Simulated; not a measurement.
# Mg3Sb2, HSE06: a self-consistent calculation at fixed positions

Program: an electronic-structure code (development build), plane waves with its own PAW datasets. The cell matches entry 1539537 of the Crystallography Open Database, at 0.984 times its volume per atom.

## Input

Lengths are in Å, energies in eV and positions fractional. Keys for the starting density, mixing and convergence are left out.

```yaml
crystal:
  lattice:
    - [4.556828, 0.0, 0.0]
    - [-2.278414, 3.946331, 0.0]
    - [0.0, 0.0, 7.204205]
  atoms:
    - { symbol: Mg, position: [0.3333, 0.6667, 0.63] }
    - { symbol: Mg, position: [0.6667, 0.3333, 0.37] }
    - { symbol: Sb, position: [0.3333, 0.6667, 0.235] }
    - { symbol: Sb, position: [0.6667, 0.3333, 0.765] }
    - { symbol: Mg, position: [0.0, 0.0, 0.0] }
kpoints:
  mp_grid: { grid: [3, 3, 2], shift: [0, 0, 0] }
magnetization:
  spin_polarized: false
scf:
  occupations: { method: gaussian, width: 0.0138 }
hamiltonian:
  pseudopotentials: { kind: paw }
  xc: hse06
basis:
  ecutwfc: 420
```

## Result

The hybrid ran on the mesh above. Its free energy and density were then corrected to a 5×5×3 mesh, by adding the change that a PBE run showed between the two meshes.

- Free energy: -18752.0436 eV per cell, -3750.4087 eV per atom (its zero depends on the PAW datasets)
- Valence electrons: 60
- k-points at the start of the run: 8
- Spin: not polarised

Electrons near each atom are the smooth valence density's integral over a sphere (radii in Å: Mg 1.40, Sb 1.40). The spheres may overlap, only waves up to 11 Å⁻¹ are summed, and the values aren't ionic charges.

| Atom | Electrons |
|---|---|
| Mg 1 | 8.95 |
| Mg 2 | 8.95 |
| Sb 3 | 13.30 |
| Sb 4 | 13.30 |
| Mg 5 | 8.65 |

Long-wave Fourier components of the smooth valence density, as its integral over the cell times exp(-iG·r), in electrons:

| h k l | d, Å | Re | Im |
|---|---|---|---|
| 0 0 1 | 7.204 | -0.88 | 0.00 |
| 0 1 0 | 3.946 | -11.0 | 0.00 |
| 1 0 0 | 3.946 | -11.0 | 0.00 |
| 1 -1 0 | 3.946 | -11.0 | 0.00 |
| 0 0 2 | 3.602 | -13.6 | 0.00 |
| 0 1 1 | 3.461 | 19.4 | 0.00 |
| 0 1 -1 | 3.461 | 3.84 | 0.00 |
| 1 0 1 | 3.461 | 3.84 | 0.00 |
| 1 0 -1 | 3.461 | 19.4 | 0.00 |
| 1 -1 1 | 3.461 | 19.4 | 0.00 |
| 1 -1 -1 | 3.461 | 3.85 | 0.00 |
| 0 1 2 | 2.660 | 28.9 | 0.00 |
| 0 1 -2 | 2.660 | 0.75 | 0.00 |
| 1 0 2 | 2.660 | 0.75 | 0.00 |

This state isn't known to be the ground state.
